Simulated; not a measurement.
# Cd6Sn4, RPBE: a self-consistent calculation at fixed positions

Program: an electronic-structure code (development build), plane waves with its own PAW datasets. The cell is a known structure type with other elements put in, at an estimated volume. It was generated, and needn't be a real material.

## Input

Lengths are in Å, energies in eV and positions fractional. Keys for the starting density, mixing and convergence are left out.

```yaml
crystal:
  lattice:
    - [6.423493, 0.0, 0.0]
    - [0.0, 6.423493, 0.0]
    - [0.0, 0.0, 6.423493]
  atoms:
    - { symbol: Cd, position: [0.0, 0.5, 0.5] }
    - { symbol: Cd, position: [0.0, 0.5, 0.0] }
    - { symbol: Cd, position: [0.5, 0.0, 0.5] }
    - { symbol: Cd, position: [0.0, 0.0, 0.5] }
    - { symbol: Cd, position: [0.5, 0.0, 0.0] }
    - { symbol: Cd, position: [0.5, 0.5, 0.0] }
    - { symbol: Sn, position: [0.25, 0.25, 0.25] }
    - { symbol: Sn, position: [0.25, 0.75, 0.75] }
    - { symbol: Sn, position: [0.75, 0.75, 0.25] }
    - { symbol: Sn, position: [0.75, 0.25, 0.75] }
kpoints:
  mp_grid: { grid: [3, 3, 3], shift: [0.5, 0.5, 0.5] }
magnetization:
  spin_polarized: false
scf:
  occupations: { method: fermi_dirac, width: 0.0435 }
  lower_state_search: "off"
hamiltonian:
  pseudopotentials: { kind: paw }
  xc: rpbe
basis:
  ecutwfc: 420
```

## Result

- Free energy: -73703.4084 eV per cell, -7370.3408 eV per atom (its zero depends on the PAW datasets)
- Energy extrapolated to zero smearing: -73703.3884 eV per cell
- Valence electrons: 176
- k-points at the start of the run: 4
- Spin: not polarised

Electrons near each atom are the smooth valence density's integral over a sphere (radii in Å: Cd 1.40, Sn 1.40). The spheres may overlap, only waves up to 11 Å⁻¹ are summed, and the values aren't ionic charges.

| Atom | Electrons |
|---|---|
| Cd 1 | 18.85 |
| Cd 2 | 18.85 |
| Cd 3 | 18.85 |
| Cd 4 | 18.85 |
| Cd 5 | 18.85 |
| Cd 6 | 18.85 |
| Sn 7 | 12.39 |
| Sn 8 | 12.39 |
| Sn 9 | 12.39 |
| Sn 10 | 12.39 |

Long-wave Fourier components of the smooth valence density, as its integral over the cell times exp(-iG·r), in electrons:

| h k l | d, Å | Re | Im |
|---|---|---|---|
| 0 1 1 | 4.542 | -32.9 | 0.00 |
| 0 1 -1 | 4.542 | -32.9 | 0.00 |
| 1 0 1 | 4.542 | -32.9 | 0.00 |
| 1 0 -1 | 4.542 | -32.9 | 0.00 |
| 1 1 0 | 4.542 | -32.9 | 0.00 |
| 1 -1 0 | 4.542 | -32.9 | 0.00 |
| 1 1 1 | 3.709 | 0.00 | 38.2 |
| 1 1 -1 | 3.709 | 0.00 | -38.2 |
| 1 -1 1 | 3.709 | 0.00 | -38.2 |
| 1 -1 -1 | 3.709 | 0.00 | 38.2 |
| 0 0 2 | 3.212 | 49.7 | 0.00 |
| 0 2 0 | 3.212 | 49.7 | 0.00 |
| 2 0 0 | 3.212 | 49.7 | 0.00 |
| 1 1 2 | 2.622 | -24.2 | 0.00 |

This state isn't known to be the ground state.
